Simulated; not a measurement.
# TaO, PBEsol with spin-orbit coupling: a self-consistent calculation at fixed positions

Program: an electronic-structure code (development build), plane waves with its own PAW datasets. The cell matches entry 9008732 of the Crystallography Open Database, at 1.042 times its volume per atom.

## Input

Lengths are in Å, energies in eV and positions fractional. Keys for the starting density, mixing and convergence are left out.

```yaml
crystal:
  lattice:
    - [0.0, 2.24133816, 2.24133816]
    - [2.24133816, 0.0, 2.24133816]
    - [2.24133816, 2.24133816, 0.0]
  atoms:
    - { symbol: Ta, position: [0.0, 0.0, 0.0] }
    - { symbol: O, position: [0.5, 0.5, 0.5] }
kpoints:
  mp_grid: { grid: [7, 7, 7], shift: [0.0, 0.0, 0.0] }
magnetization:
  noncollinear: true
  spin_orbit: true
scf:
  occupations: { method: fermi_dirac, width: 0.0907 }
hamiltonian:
  pseudopotentials: { kind: paw_fr }
  xc: pbesol
basis:
  ecutwfc: 420
```

## Result

- Free energy: -10388.8862 eV per cell, -5194.4431 eV per atom (its zero depends on the PAW datasets)
- Energy extrapolated to zero smearing: -10388.8569 eV per cell
- Valence electrons: 19
- k-points at the start of the run: 20
- Spin: spinor wavefunctions, with every site's spin moment under 0.01 μB

Electrons near each atom are the smooth valence density's integral over a sphere (radii in Å: Ta 1.40, O 0.95). The spheres may overlap, only waves up to 11 Å⁻¹ are summed, and the values aren't ionic charges.

| Atom | Electrons |
|---|---|
| Ta 1 | 11.40 |
| O 2 | 5.75 |

Long-wave Fourier components of the smooth valence density, as its integral over the cell times exp(-iG·r), in electrons:

| h k l | d, Å | Re | Im |
|---|---|---|---|
| 0 0 1 | 2.588 | 1.51 | 0.00 |
| 0 1 0 | 2.588 | 1.51 | 0.00 |
| 1 0 0 | 2.588 | 1.51 | 0.00 |
| 1 1 1 | 2.588 | 1.51 | 0.00 |
| 0 1 1 | 2.241 | 7.67 | 0.00 |
| 1 0 1 | 2.241 | 7.67 | 0.00 |
| 1 1 0 | 2.241 | 7.67 | 0.00 |
| 0 1 -1 | 1.585 | 3.96 | 0.00 |
| 1 0 -1 | 1.585 | 3.96 | 0.00 |
| 1 1 2 | 1.585 | 3.96 | 0.00 |
| 1 2 1 | 1.585 | 3.96 | 0.00 |
| 1 -1 0 | 1.585 | 3.96 | 0.00 |
| 2 1 1 | 1.585 | 3.96 | 0.00 |
| 0 1 2 | 1.352 | -0.43 | 0.00 |

This state isn't known to be the ground state.
